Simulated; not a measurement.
# Rh6As4Yb, r2SCAN: a self-consistent calculation at fixed positions

Program: an electronic-structure code (development build), plane waves with its own PAW datasets. The cell matches entry 1522257 of the Crystallography Open Database, at 0.997 times its volume per atom.

## Input

Lengths are in Å, energies in eV and positions fractional. Keys for the starting density, mixing and convergence are left out.

```yaml
crystal:
  lattice:
    - [7.197489, 0.0, 0.0]
    - [-3.598744, 6.233209, 0.0]
    - [0.0, 0.0, 3.749566]
  atoms:
    - { symbol: Rh, position: [0.1996, 0.8004, 0.5] }
    - { symbol: Rh, position: [0.6008, 0.8004, 0.5] }
    - { symbol: Rh, position: [0.1996, 0.3992, 0.5] }
    - { symbol: As, position: [0.8119, 0.1881, 0.5] }
    - { symbol: As, position: [0.3762, 0.1881, 0.5] }
    - { symbol: As, position: [0.8119, 0.6238, 0.5] }
    - { symbol: As, position: [0.3333, 0.6667, 0.0] }
    - { symbol: Yb, position: [0.0, 0.0, 0.0] }
    - { symbol: Rh, position: [0.5345, 0.4655, 0.0] }
    - { symbol: Rh, position: [0.931, 0.4655, 0.0] }
    - { symbol: Rh, position: [0.5345, 0.069, 0.0] }
kpoints:
  mp_grid: { grid: [3, 3, 5], shift: [0.0, 0.0, 0.5] }
magnetization:
  spin_polarized: false
scf:
  occupations: { method: fermi_dirac, width: 0.1033 }
  lower_state_search: standard
hamiltonian:
  pseudopotentials: { kind: paw }
  xc: r2scan
basis:
  ecutwfc: 500
```

## Result

- Free energy: -71763.9342 eV per cell, -6523.9940 eV per atom (its zero depends on the PAW datasets)
- Energy extrapolated to zero smearing: -71763.7883 eV per cell
- Valence electrons: 186
- k-points at the start of the run: 12
- Spin: not polarised

Electrons near each atom are the smooth valence density's integral over a sphere (radii in Å: Rh 1.40, As 1.40, Yb 1.40). The spheres may overlap, only waves up to 11 Å⁻¹ are summed, and the values aren't ionic charges.

| Atom | Electrons |
|---|---|
| Rh 1 | 16.57 |
| Rh 2 | 16.57 |
| Rh 3 | 16.57 |
| As 4 | 14.53 |
| As 5 | 14.53 |
| As 6 | 14.53 |
| As 7 | 14.71 |
| Yb 8 | 22.11 |
| Rh 9 | 16.47 |
| Rh 10 | 16.47 |
| Rh 11 | 16.47 |

Long-wave Fourier components of the smooth valence density, as its integral over the cell times exp(-iG·r), in electrons:

| h k l | d, Å | Re | Im |
|---|---|---|---|
| 1 0 0 | 6.233 | -3.14 | -3.13 |
| 0 1 0 | 6.233 | -3.14 | 3.13 |
| 1 -1 0 | 6.233 | -3.15 | 3.12 |
| 0 0 1 | 3.750 | -4.40 | 0.00 |
| 1 1 0 | 3.599 | 4.90 | 0.00 |
| 1 -2 0 | 3.599 | 4.90 | 0.01 |
| 2 -1 0 | 3.599 | 4.90 | 0.01 |
| 0 1 1 | 3.213 | 1.50 | -3.39 |
| 0 1 -1 | 3.213 | 1.50 | -3.39 |
| 1 0 1 | 3.213 | 1.50 | 3.39 |
| 1 0 -1 | 3.213 | 1.50 | 3.39 |
| 1 -1 1 | 3.213 | 1.49 | -3.39 |
| 1 -1 -1 | 3.213 | 1.49 | -3.39 |
| 2 0 0 | 3.117 | 9.85 | 8.94 |

This state isn't known to be the ground state.
